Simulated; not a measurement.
# Fe2TiSn, a composed functional: a self-consistent calculation at fixed positions

Program: an electronic-structure code (development build), plane waves with its own PAW datasets. The cell is strained, with displaced atoms. It was generated, and needn't be a real material.

## Input

Lengths are in Å, energies in eV and positions fractional. Keys for the starting density, mixing and convergence are left out.

```yaml
crystal:
  lattice:
    - [0.043578, 3.01103, 2.987469]
    - [3.037012, 0.011823, 3.019223]
    - [3.038829, 3.044601, 0.010006]
  atoms:
    - { symbol: Fe, position: [0.231139, 0.254789, 0.233808], spin: 4.0 }
    - { symbol: Fe, position: [0.770962, 0.756322, 0.760773], spin: 4.0 }
    - { symbol: Ti, position: [0.539041, 0.511828, 0.494252], spin: 1.0 }
    - { symbol: Sn, position: [0.985422, 0.985207, 0.052487], spin: 0.0 }
kpoints:
  mp_grid: { grid: [5, 5, 5], shift: [0, 0, 0] }
magnetization:
  spin_polarized: true
scf:
  occupations: { method: fermi_dirac }
hamiltonian:
  pseudopotentials: { kind: paw }
  xc:
    exchange: pbe
    correlation: pbe
    exx: { coeff: 0.16, omega: 0.253 }
basis:
  ecutwfc: 420
```

## Result

- Free energy: -17484.7439 eV per cell, -4371.1860 eV per atom (its zero depends on the PAW datasets)
- Energy extrapolated to zero smearing: -17484.7084 eV per cell
- Valence electrons: 58
- k-points at the start of the run: 63
- Spin: collinear
- Total spin moment of the cell: about 3.6 μB

Electrons near each atom are the smooth valence density's integral over a sphere (radii in Å: Fe 1.40, Ti 1.40, Sn 1.40). The spheres may overlap, only waves up to 11 Å⁻¹ are summed, and the values aren't ionic charges. The spin moments are the program's own, from other spheres that don't overlap.

| Atom | Electrons | Spin moment, μB |
|---|---|---|
| Fe 1 | 16.05 | 2.38 |
| Fe 2 | 15.97 | 2.49 |
| Ti 3 | 11.27 | -0.77 |
| Sn 4 | 12.81 | -0.01 |

Long-wave Fourier components of the smooth valence density, as the integral over the cell of the density times exp(-iG·r), in electrons:

| h k l | d, Å | Re | Im |
|---|---|---|---|
| 1 1 1 | 3.503 | -4.07 | 1.13 |
| 0 0 1 | 3.487 | 2.67 | -3.27 |
| 0 1 0 | 3.485 | 1.14 | 1.46 |
| 1 0 0 | 3.436 | 4.33 | 2.80 |
| 1 0 1 | 3.022 | -7.35 | -3.76 |
| 0 1 1 | 3.016 | -7.60 | -1.82 |
| 1 1 0 | 2.998 | -7.77 | 0.12 |
| 1 1 2 | 2.151 | 27.3 | -4.00 |
| 1 2 1 | 2.141 | 28.0 | -3.15 |
| 0 1 -1 | 2.136 | 28.0 | 0.82 |
| 2 1 1 | 2.120 | 26.8 | -3.41 |
| 1 -1 0 | 2.119 | 28.3 | -0.38 |
| 1 0 -1 | 2.111 | 27.6 | 0.45 |
| 1 2 2 | 1.831 | 4.80 | -0.61 |

This state isn't known to be the ground state.
